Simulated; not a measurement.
# Eu2Se2, PBE +U: a self-consistent calculation at fixed positions

Program: an electronic-structure code (development build), plane waves with its own PAW datasets. The cell is a known structure type with other elements put in, at an estimated volume. It was generated, and needn't be a real material.

## Input

Lengths are in Å, energies in eV and positions fractional. Keys for the starting density, mixing and convergence are left out.

```yaml
crystal:
  lattice:
    - [6.07702506, 3.03851253, 3.03851253]
    - [3.03851253, 6.07702506, 3.03851253]
    - [3.03851253, 3.03851253, 6.07702506]
  atoms:
    - { symbol: Eu, position: [0.0, 0.0, 0.0], spin: 7.0 }
    - { symbol: Eu, position: [0.5, 0.5, 0.5], spin: 7.0 }
    - { symbol: Se, position: [0.25, 0.25, 0.25] }
    - { symbol: Se, position: [0.75, 0.75, 0.75] }
kpoints:
  mp_grid: { grid: [5, 5, 5], shift: [0.5, 0.5, 0.5] }
magnetization:
  spin_polarized: true
scf:
  occupations: { method: fermi_dirac }
hamiltonian:
  pseudopotentials: { kind: paw }
  xc: pbe
  hubbard:
    projectors: all-electron-ortho-atomic
    sites: [{ species: Eu, l: f, u_eff: 7.11 }]
basis:
  ecutwfc: 420
```

## Result

- Free energy: -28478.6180 eV per cell, -7119.6545 eV per atom (its zero depends on the PAW datasets)
- Energy extrapolated to zero smearing: -28478.6177 eV per cell
- Valence electrons: 66
- k-points at the start of the run: 19
- Spin: collinear
- Total spin moment of the cell: about 14.0 μB

Electrons near each atom are the smooth valence density's integral over a sphere (radii in Å: Eu 1.40, Se 1.40). The spheres may overlap, only waves up to 11 Å⁻¹ are summed, and the values aren't ionic charges. The spin moments are the program's own, from other spheres that don't overlap.

| Atom | Electrons | Spin moment, μB |
|---|---|---|
| Eu 1 | 14.87 | 6.89 |
| Eu 2 | 14.87 | 6.89 |
| Se 3 | 15.14 | -0.06 |
| Se 4 | 15.14 | -0.06 |

Long-wave Fourier components of the smooth valence density, as its integral over the cell times exp(-iG·r), in electrons:

| h k l | d, Å | Re | Im |
|---|---|---|---|
| 2 2 2 | 3.509 | -1.92 | 0.00 |
| 0 1 1 | 3.509 | -1.92 | 0.00 |
| 1 1 0 | 3.509 | -1.92 | 0.00 |
| 1 0 1 | 3.509 | -1.92 | 0.00 |
| 1 2 1 | 3.038 | 42.0 | 0.00 |
| 1 1 2 | 3.038 | 42.0 | 0.00 |
| 2 1 1 | 3.038 | 42.0 | 0.00 |
| 3 3 2 | 2.149 | 30.2 | 0.00 |
| 1 -1 0 | 2.149 | 30.2 | 0.00 |
| 2 3 3 | 2.149 | 30.2 | 0.00 |
| 3 2 3 | 2.149 | 30.2 | 0.00 |
| 0 1 -1 | 2.149 | 30.2 | 0.00 |
| 1 0 -1 | 2.149 | 30.2 | 0.00 |
| 3 4 3 | 1.832 | -3.59 | 0.00 |

This state isn't known to be the ground state.
